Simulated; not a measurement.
# Cu2O4Ca4Br4, PBE +U: a self-consistent calculation at fixed positions

Program: an electronic-structure code (development build), plane waves with its own PAW datasets. The cell matches entry 2002175 of the Crystallography Open Database, at 1.050 times its volume per atom.

## Input

Lengths are in Å, energies in eV and positions fractional. Keys for the starting density, mixing and convergence are left out.

```yaml
crystal:
  lattice:
    - [0.0, 0.0, 17.54518918]
    - [-3.93811446, 3.93811446, 0.0]
    - [1.96905723, 1.96905723, -8.77259459]
  atoms:
    - { symbol: Cu, position: [0.0, 0.0, 0.0], spin: 1.0 }
    - { symbol: Cu, position: [0.5, 0.5, 0.0], spin: 1.0 }
    - { symbol: O, position: [0.25, 0.25, 0.5] }
    - { symbol: O, position: [0.75, 0.75, 0.5] }
    - { symbol: O, position: [0.25, 0.75, 0.5] }
    - { symbol: O, position: [0.75, 0.25, 0.5] }
    - { symbol: Ca, position: [0.4097, 0.0, 0.0] }
    - { symbol: Ca, position: [0.9097, 0.5, 0.0] }
    - { symbol: Ca, position: [0.0903, 0.5, 0.0] }
    - { symbol: Ca, position: [0.5903, 0.0, 0.0] }
    - { symbol: Br, position: [0.1707, 0.0, 0.0] }
    - { symbol: Br, position: [0.6707, 0.5, 0.0] }
    - { symbol: Br, position: [0.3293, 0.5, 0.0] }
    - { symbol: Br, position: [0.8293, 0.0, 0.0] }
kpoints:
  mp_grid: { grid: [4, 3, 6], shift: [0.5, 0.5, 0.5] }
magnetization:
  spin_polarized: true
scf:
  occupations: { method: fermi_dirac }
hamiltonian:
  pseudopotentials: { kind: paw }
  xc: pbe
  hubbard:
    projectors: all-electron-ortho-atomic
    sites: [{ species: Cu, l: d, u_eff: 1.34 }]
basis:
  ecutwfc: 420
```

## Result

- Free energy: -33936.3634 eV per cell, -2424.0260 eV per atom (its zero depends on the PAW datasets)
- Energy extrapolated to zero smearing: -33936.3460 eV per cell
- Valence electrons: 130
- k-points at the start of the run: 36 (the crystal's symmetry wasn't imposed)
- Spin: collinear
- Total spin moment of the cell: about 0.0 μB

Electrons near each atom are the smooth valence density's integral over a sphere (radii in Å: Cu 1.40, O 0.95, Ca 1.40, Br 1.40). The spheres may overlap, only waves up to 11 Å⁻¹ are summed, and the values aren't ionic charges. The spin moments are the program's own, from other spheres that don't overlap.

| Atom | Electrons | Spin moment, μB |
|---|---|---|
| Cu 1 | 19.04 | -0.38 |
| Cu 2 | 19.04 | 0.38 |
| O 3 | 5.66 | 0.00 |
| O 4 | 5.66 | 0.00 |
| O 5 | 5.66 | 0.00 |
| O 6 | 5.66 | 0.00 |
| Ca 7 | 8.43 | 0.00 |
| Ca 8 | 8.43 | 0.00 |
| Ca 9 | 8.43 | 0.00 |
| Ca 10 | 8.43 | 0.00 |
| Br 11 | 6.11 | 0.01 |
| Br 12 | 6.11 | -0.01 |
| Br 13 | 6.11 | -0.01 |
| Br 14 | 6.11 | 0.01 |

Long-wave Fourier components of the smooth valence density, as its integral over the cell times exp(-iG·r), in electrons:

| h k l | d, Å | Re | Im |
|---|---|---|---|
| 2 0 -1 | 8.773 | 61.5 | 0.00 |
| 4 0 -2 | 4.386 | 28.3 | 0.00 |
| 1 1 0 | 3.842 | 17.1 | 0.00 |
| 1 1 -1 | 3.842 | 17.1 | 0.00 |
| 1 -1 0 | 3.842 | 17.1 | 0.00 |
| 1 -1 -1 | 3.842 | 17.1 | 0.00 |
| 3 1 -1 | 3.267 | 19.5 | 0.00 |
| 3 1 -2 | 3.267 | 19.5 | 0.00 |
| 3 -1 -2 | 3.267 | 19.5 | 0.00 |
| 3 -1 -1 | 3.267 | 19.5 | 0.00 |
| 6 0 -3 | 2.924 | 35.6 | 0.00 |
| 0 0 1 | 2.785 | 41.6 | 0.00 |
| 0 2 0 | 2.785 | 41.6 | 0.00 |
| 2 0 0 | 2.654 | 14.6 | 0.00 |

This state isn't known to be the ground state.
